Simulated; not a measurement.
# Si2Mg4Sn8, a composed functional: a self-consistent calculation at fixed positions

Program: an electronic-structure code (development build), plane waves with its own PAW datasets. The cell is a known structure type with other elements put in, then strained and with its atoms displaced. It was generated, and needn't be a real material.

## Input

Lengths are in Å, energies in eV and positions fractional. Keys for the starting density, mixing and convergence are left out.

```yaml
crystal:
  lattice:
    - [0.147705, 6.852748, -0.0928]
    - [6.10692, -3.297996, 0.115864]
    - [-0.062608, 0.072696, -5.346817]
  atoms:
    - { symbol: Si, position: [0.332986, 0.65597, 0.145829] }
    - { symbol: Si, position: [0.656825, 0.335699, 0.847812] }
    - { symbol: Mg, position: [0.990587, 0.989989, 0.496675] }
    - { symbol: Mg, position: [0.509537, 0.00694, 0.502539] }
    - { symbol: Mg, position: [0.499827, 0.501753, 0.507035] }
    - { symbol: Mg, position: [0.008654, 0.503165, 0.497194] }
    - { symbol: Sn, position: [0.836374, 0.660668, 0.774242] }
    - { symbol: Sn, position: [0.163372, 0.334705, 0.228587] }
    - { symbol: Sn, position: [0.33063, 0.671225, 0.790513] }
    - { symbol: Sn, position: [0.665548, 0.329969, 0.216591] }
    - { symbol: Sn, position: [0.346766, 0.168049, 0.766037] }
    - { symbol: Sn, position: [0.174329, 0.819736, 0.223261] }
    - { symbol: Sn, position: [0.66078, 0.830013, 0.217891] }
    - { symbol: Sn, position: [0.824415, 0.17174, 0.787249] }
kpoints:
  mp_grid: { grid: [3, 3, 4], shift: [0.0, 0.0, 0.5] }
magnetization:
  spin_polarized: false
scf:
  occupations: { method: fermi_dirac }
  lower_state_search: "off"
hamiltonian:
  pseudopotentials: { kind: paw }
  xc: { exchange: r2scan, correlation: pbe }
basis:
  ecutwfc: 500
```

## Result

- Free energy: -57248.8753 eV per cell, -4089.2054 eV per atom (its zero depends on the PAW datasets)
- Energy extrapolated to zero smearing: -57248.7910 eV per cell
- Valence electrons: 160
- k-points at the start of the run: 18
- Spin: not polarised

Electrons near each atom are the smooth valence density's integral over a sphere (radii in Å: Si 1.40, Mg 1.40, Sn 1.40). The spheres may overlap, only waves up to 11 Å⁻¹ are summed, and the values aren't ionic charges.

| Atom | Electrons |
|---|---|
| Si 1 | 6.55 |
| Si 2 | 6.44 |
| Mg 3 | 9.66 |
| Mg 4 | 9.97 |
| Mg 5 | 9.87 |
| Mg 6 | 9.97 |
| Sn 7 | 12.96 |
| Sn 8 | 12.96 |
| Sn 9 | 13.12 |
| Sn 10 | 13.03 |
| Sn 11 | 13.07 |
| Sn 12 | 13.09 |
| Sn 13 | 12.96 |
| Sn 14 | 13.03 |

Long-wave Fourier components of the smooth valence density, as its integral over the cell times exp(-iG·r), in electrons:

| h k l | d, Å | Re | Im |
|---|---|---|---|
| 0 1 0 | 6.175 | -4.70 | 0.59 |
| 1 0 0 | 6.099 | -4.93 | 0.69 |
| 1 -1 0 | 5.882 | -7.17 | 0.15 |
| 0 0 1 | 5.344 | -15.0 | 0.13 |
| 0 1 -1 | 4.090 | -5.45 | 0.22 |
| 1 0 1 | 4.046 | -5.86 | -0.70 |
| 1 -1 1 | 4.027 | 2.66 | 0.91 |
| 0 1 1 | 3.994 | 1.82 | 0.77 |
| 1 0 -1 | 3.994 | 1.92 | 1.89 |
| 1 -1 -1 | 3.888 | -8.70 | 1.42 |
| 1 1 0 | 3.597 | 3.61 | 3.24 |
| 1 -2 0 | 3.463 | 3.64 | 0.04 |
| 2 -1 0 | 3.423 | 3.62 | 2.13 |
| 0 2 0 | 3.088 | -7.97 | -1.05 |

This state isn't known to be the ground state.
